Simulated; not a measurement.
# Sn2Si2Ho, a composed functional: a self-consistent calculation at fixed positions

Program: an electronic-structure code (development build), plane waves with its own PAW datasets. The cell is a known structure type with other elements put in, at an estimated volume. It was generated, and needn't be a real material.

## Input

Lengths are in Å, energies in eV and positions fractional. Keys for the starting density, mixing and convergence are left out.

```yaml
crystal:
  lattice:
    - [0.0, 4.52335624, 0.0]
    - [4.52335624, 0.0, 0.0]
    - [2.26167812, 2.26167812, -5.41838658]
  atoms:
    - { symbol: Sn, position: [0.75, 0.25, 0.5] }
    - { symbol: Sn, position: [0.25, 0.75, 0.5] }
    - { symbol: Si, position: [0.375, 0.375, 0.25] }
    - { symbol: Si, position: [0.625, 0.625, 0.75] }
    - { symbol: Ho, position: [0.0, 0.0, 0.0] }
kpoints:
  mp_grid: { grid: [4, 4, 4], shift: [0.0, 0.0, 0.5] }
magnetization:
  spin_polarized: false
scf:
  occupations: { method: cold, width: 0.0114 }
  lower_state_search: "off"
hamiltonian:
  pseudopotentials: { kind: paw }
  xc: { exchange: rpw86, correlation: none }
basis:
  ecutwfc: 420
```

## Result

- Free energy: -24539.1606 eV per cell, -4907.8321 eV per atom (its zero depends on the PAW datasets)
- Energy extrapolated to zero smearing: -24539.1605 eV per cell
- Valence electrons: 57
- k-points at the start of the run: 11
- Spin: not polarised

Electrons near each atom are the smooth valence density's integral over a sphere (radii in Å: Sn 1.40, Si 1.40, Ho 1.40). The spheres may overlap, only waves up to 11 Å⁻¹ are summed, and the values aren't ionic charges.

| Atom | Electrons |
|---|---|
| Sn 1 | 12.51 |
| Sn 2 | 12.51 |
| Si 3 | 3.45 |
| Si 4 | 3.45 |
| Ho 5 | 18.90 |

Long-wave Fourier components of the smooth valence density, as its integral over the cell times exp(-iG·r), in electrons:

| h k l | d, Å | Re | Im |
|---|---|---|---|
| 0 0 1 | 5.418 | -5.25 | 0.00 |
| 0 1 0 | 4.174 | 13.2 | 0.00 |
| 0 1 1 | 4.174 | 13.2 | 0.00 |
| 1 0 0 | 4.174 | 13.2 | 0.00 |
| 1 0 1 | 4.174 | 13.2 | 0.00 |
| 1 1 1 | 3.199 | -0.48 | 0.00 |
| 1 -1 0 | 3.199 | -0.48 | 0.00 |
| 0 1 2 | 2.823 | 14.4 | 0.00 |
| 0 1 -1 | 2.823 | 14.4 | 0.00 |
| 1 0 2 | 2.823 | 14.4 | 0.00 |
| 1 0 -1 | 2.823 | 14.4 | 0.00 |
| 1 1 0 | 2.754 | 27.9 | 0.00 |
| 1 1 2 | 2.754 | 27.9 | 0.00 |
| 1 -1 1 | 2.754 | 27.9 | 0.00 |

A later search on this cell and these settings reached a lower state, so the state above isn't the ground state.
